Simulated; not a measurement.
# CsF3V, PBE with spin-orbit coupling: a self-consistent calculation at fixed positions

Program: an electronic-structure code (development build), plane waves with its own PAW datasets. The cell is a known structure type with other elements put in, then strained and with its atoms displaced. It was generated, and needn't be a real material.

## Input

Lengths are in Å, energies in eV and positions fractional. Keys for the starting density, mixing and convergence are left out.

```yaml
crystal:
  lattice:
    - [4.12077, 0.01544, -0.030368]
    - [0.01544, 4.026594, -0.032829]
    - [-0.030368, -0.032829, 4.161028]
  atoms:
    - { symbol: Cs, position: [0.99485, 0.997887, 0.999387] }
    - { symbol: F, position: [0.515417, 0.497016, 0.001923] }
    - { symbol: F, position: [0.001706, 0.504281, 0.50917] }
    - { symbol: F, position: [0.499874, 0.003859, 0.494854] }
    - { symbol: V, position: [0.496012, 0.496801, 0.50235], spin: 2, spin_axis: [-0.0073, -0.00789, 0.99994] }
kpoints:
  mp_grid: { grid: [5, 5, 4], shift: [0.0, 0.5, 0.0] }
magnetization:
  noncollinear: true
  spin_orbit: true
scf:
  occupations: { method: fermi_dirac, width: 0.0184 }
hamiltonian:
  pseudopotentials: { kind: paw_fr }
  xc: pbe
basis:
  ecutwfc: 420
```

## Result

- Free energy: -11016.6351 eV per cell, -2203.3270 eV per atom (its zero depends on the PAW datasets)
- Energy extrapolated to zero smearing: -11016.6351 eV per cell
- Valence electrons: 43
- k-points at the start of the run: 100
- Spin: spinor wavefunctions
- Total spin moment of the cell: about (0.0, 0.0, 3.0) μB

Electrons near each atom are the smooth valence density's integral over a sphere (radii in Å: Cs 1.40, F 0.96, V 1.40). The spheres may overlap, only waves up to 11 Å⁻¹ are summed, and the values aren't ionic charges. The spin moments are the program's own, under a smooth weight round each atom that overlaps its neighbours', so an atom can show some of a neighbour's spin and they needn't add up to the total.

| Atom | Electrons | Spin moment (x, y, z), μB |
|---|---|---|
| Cs 1 | 6.79 | 0.00, 0.00, 0.01 |
| F 2 | 6.75 | 0.00, 0.00, 0.21 |
| F 3 | 6.76 | 0.00, 0.00, 0.23 |
| F 4 | 6.77 | 0.00, 0.00, 0.28 |
| V 5 | 12.48 | -0.02, -0.02, 2.39 |

Long-wave Fourier components of the smooth valence density, as its integral over the cell times exp(-iG·r), in electrons:

| h k l | d, Å | Re | Im |
|---|---|---|---|
| 0 0 1 | 4.160 | -11.3 | 0.25 |
| 1 0 0 | 4.120 | -11.2 | 0.43 |
| 0 1 0 | 4.026 | -11.3 | -0.24 |
| 1 0 -1 | 2.949 | 5.76 | 0.45 |
| 0 1 -1 | 2.917 | 5.65 | 0.62 |
| 1 0 1 | 2.906 | 5.65 | 1.32 |
| 1 1 0 | 2.890 | 5.54 | 0.41 |
| 0 1 1 | 2.870 | 5.48 | -0.44 |
| 1 -1 0 | 2.869 | 5.46 | -0.75 |
| 1 1 -1 | 2.398 | 8.79 | -0.85 |
| 1 -1 1 | 2.363 | 8.59 | -0.42 |
| 1 -1 -1 | 2.361 | 8.59 | -0.29 |
| 1 1 1 | 2.350 | 8.54 | -0.97 |
| 0 0 2 | 2.080 | 19.4 | -0.49 |

This state isn't known to be the ground state.
